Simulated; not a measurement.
# ClMoO4Bi2, PBE +U with spin-orbit coupling: a self-consistent calculation at fixed positions

Program: an electronic-structure code (development build), plane waves with its own PAW datasets. The cell is a known structure type with other elements put in, then strained and with its atoms displaced. It was generated, and needn't be a real material.

## Input

Lengths are in Å, energies in eV and positions fractional. Keys for the starting density, mixing and convergence are left out.

```yaml
crystal:
  lattice:
    - [3.795524, 0.009838, -0.011416]
    - [0.009838, 3.778625, -0.001681]
    - [-0.026444, -0.003895, 8.765202]
  atoms:
    - { symbol: Cl, position: [0.980883, 0.017, 0.50296] }
    - { symbol: Mo, position: [0.994162, 0.989892, 0.015376], spin: 2, spin_axis: [-0.40016, -0.36117, 0.84228] }
    - { symbol: O, position: [0.519388, 0.010817, 0.844496] }
    - { symbol: O, position: [0.003691, 0.519047, 0.853525] }
    - { symbol: O, position: [0.484623, 0.996588, 0.153119] }
    - { symbol: O, position: [0.9973, 0.472817, 0.149849] }
    - { symbol: Bi, position: [0.476912, 0.480766, 0.707771] }
    - { symbol: Bi, position: [0.51951, 0.493666, 0.281022] }
kpoints:
  mp_grid: { grid: [5, 5, 2], shift: [0.5, 0.5, 0.5] }
magnetization:
  noncollinear: true
  spin_orbit: true
scf:
  occupations: { method: fermi_dirac, width: 0.025 }
hamiltonian:
  pseudopotentials: { kind: paw_fr }
  xc: pbe
  hubbard:
    projectors: all-electron-ortho-atomic
    sites: [{ species: Mo, l: d, u_eff: 2.08 }]
basis:
  ecutwfc: 420
```

## Result

- Free energy: -33179.9070 eV per cell, -4147.4884 eV per atom (its zero depends on the PAW datasets)
- Energy extrapolated to zero smearing: -33179.9070 eV per cell
- Valence electrons: 75
- k-points at the start of the run: 50
- Spin: spinor wavefunctions
- Total spin moment of the cell: about (-0.8, 1.3, 0.1) μB

Electrons near each atom are the smooth valence density's integral over a sphere (radii in Å: Cl 1.28, Mo 1.40, O 0.95, Bi 1.40). The spheres may overlap, only waves up to 11 Å⁻¹ are summed, and the values aren't ionic charges. The spin moments are the program's own, under a smooth weight round each atom that overlaps its neighbours', so an atom can show some of a neighbour's spin and they needn't add up to the total.

| Atom | Electrons | Spin moment (x, y, z), μB |
|---|---|---|
| Cl 1 | 6.21 | 0.00, 0.01, 0.00 |
| Mo 2 | 12.27 | -0.54, 0.91, 0.06 |
| O 3 | 5.63 | -0.02, 0.03, 0.01 |
| O 4 | 5.61 | -0.02, 0.03, 0.00 |
| O 5 | 5.70 | -0.04, 0.07, 0.01 |
| O 6 | 5.70 | -0.04, 0.07, 0.00 |
| Bi 7 | 12.78 | 0.00, 0.01, 0.00 |
| Bi 8 | 12.86 | -0.01, 0.01, 0.00 |

Eigenvalues of the Hubbard occupation matrices (spin and orbital together):

- Mo 2 4d: 0.09 0.19 0.20 0.23 0.25 0.27 0.28 0.92 0.97 0.98

Long-wave Fourier components of the smooth valence density, as its integral over the cell times exp(-iG·r), in electrons:

| h k l | d, Å | Re | Im |
|---|---|---|---|
| 0 0 1 | 8.765 | 13.6 | -1.30 |
| 0 0 2 | 4.383 | -10.6 | -3.40 |
| 1 0 0 | 3.795 | -5.26 | 0.77 |
| 0 1 0 | 3.779 | -5.30 | -1.92 |
| 1 0 -1 | 3.491 | 7.35 | 0.66 |
| 1 0 1 | 3.475 | 10.6 | -0.70 |
| 0 1 -1 | 3.471 | 8.38 | 1.57 |
| 0 1 1 | 3.469 | 8.31 | 0.60 |
| 0 0 3 | 2.922 | -3.28 | -0.86 |
| 1 0 -2 | 2.878 | 25.8 | 1.19 |
| 0 1 -2 | 2.863 | 24.0 | 2.04 |
| 1 0 2 | 2.861 | 22.6 | 0.20 |
| 0 1 2 | 2.861 | 21.9 | 0.55 |
| 1 1 0 | 2.685 | 6.98 | 2.07 |

This state isn't known to be the ground state.
